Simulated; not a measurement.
# Mg2W2O7, PBE: a self-consistent calculation at fixed positions

Program: an electronic-structure code (development build), plane waves with its own PAW datasets. The cell is a crystal's, with a point defect. It was generated, and needn't be a real material.

## Input

Lengths are in Å, energies in eV and positions fractional. Keys for the starting density, mixing and convergence are left out.

```yaml
crystal:
  lattice:
    - [4.763187, 0.130583, -0.051563]
    - [0.158029, 5.755341, -0.005409]
    - [-0.126946, -0.006698, 4.866247]
  atoms:
    - { symbol: Mg, position: [0.508612, 0.67258, 0.256468] }
    - { symbol: Mg, position: [0.502766, 0.331114, 0.757657] }
    - { symbol: W, position: [0.000554, 0.186812, 0.256192] }
    - { symbol: W, position: [0.997941, 0.824446, 0.746169] }
    - { symbol: O, position: [0.21604, 0.103879, 0.949715] }
    - { symbol: O, position: [0.781721, 0.108593, 0.569389] }
    - { symbol: O, position: [0.801847, 0.89838, 0.050881] }
    - { symbol: O, position: [0.212756, 0.901836, 0.45301] }
    - { symbol: O, position: [0.243589, 0.377565, 0.392972] }
    - { symbol: O, position: [0.740039, 0.377247, 0.107289] }
    - { symbol: O, position: [0.256997, 0.613132, 0.895367] }
kpoints:
  mp_grid: { grid: [4, 3, 4], shift: [0.0, 0.0, 0.5] }
magnetization:
  spin_polarized: false
scf:
  occupations: { method: fermi_dirac }
  lower_state_search: "off"
hamiltonian:
  pseudopotentials: { kind: paw }
  xc: pbe
basis:
  ecutwfc: 420
```

## Result

- Free energy: -28594.5242 eV per cell, -2599.5022 eV per atom (its zero depends on the PAW datasets)
- Energy extrapolated to zero smearing: -28594.5003 eV per cell
- Valence electrons: 90
- k-points at the start of the run: 24
- Spin: not polarised

Electrons near each atom are the smooth valence density's integral over a sphere (radii in Å: Mg 1.40, W 1.40, O 0.95). The spheres may overlap, only waves up to 11 Å⁻¹ are summed, and the values aren't ionic charges.

| Atom | Electrons |
|---|---|
| Mg 1 | 9.12 |
| Mg 2 | 9.40 |
| W 3 | 13.88 |
| W 4 | 13.35 |
| O 5 | 5.78 |
| O 6 | 5.81 |
| O 7 | 5.82 |
| O 8 | 5.83 |
| O 9 | 5.83 |
| O 10 | 5.88 |
| O 11 | 5.79 |

Long-wave Fourier components of the smooth valence density, as its integral over the cell times exp(-iG·r), in electrons:

| h k l | d, Å | Re | Im |
|---|---|---|---|
| 0 1 0 | 5.749 | 6.60 | -4.63 |
| 0 0 1 | 4.865 | 3.82 | -2.63 |
| 1 0 0 | 4.755 | 8.71 | -4.73 |
| 1 1 0 | 3.767 | 21.7 | 3.27 |
| 0 1 -1 | 3.715 | 1.58 | -0.97 |
| 0 1 1 | 3.712 | -7.69 | 5.00 |
| 1 -1 0 | 3.569 | 15.4 | 3.22 |
| 1 0 -1 | 3.465 | -3.22 | 3.77 |
| 1 0 1 | 3.339 | 1.94 | 3.36 |
| 1 1 -1 | 3.022 | 25.0 | -4.22 |
| 1 1 1 | 2.936 | -28.3 | 2.06 |
| 1 -1 -1 | 2.916 | -18.1 | -1.10 |
| 0 2 0 | 2.874 | -10.8 | 4.96 |
| 1 -1 1 | 2.841 | 23.9 | -4.86 |

This state isn't known to be the ground state.
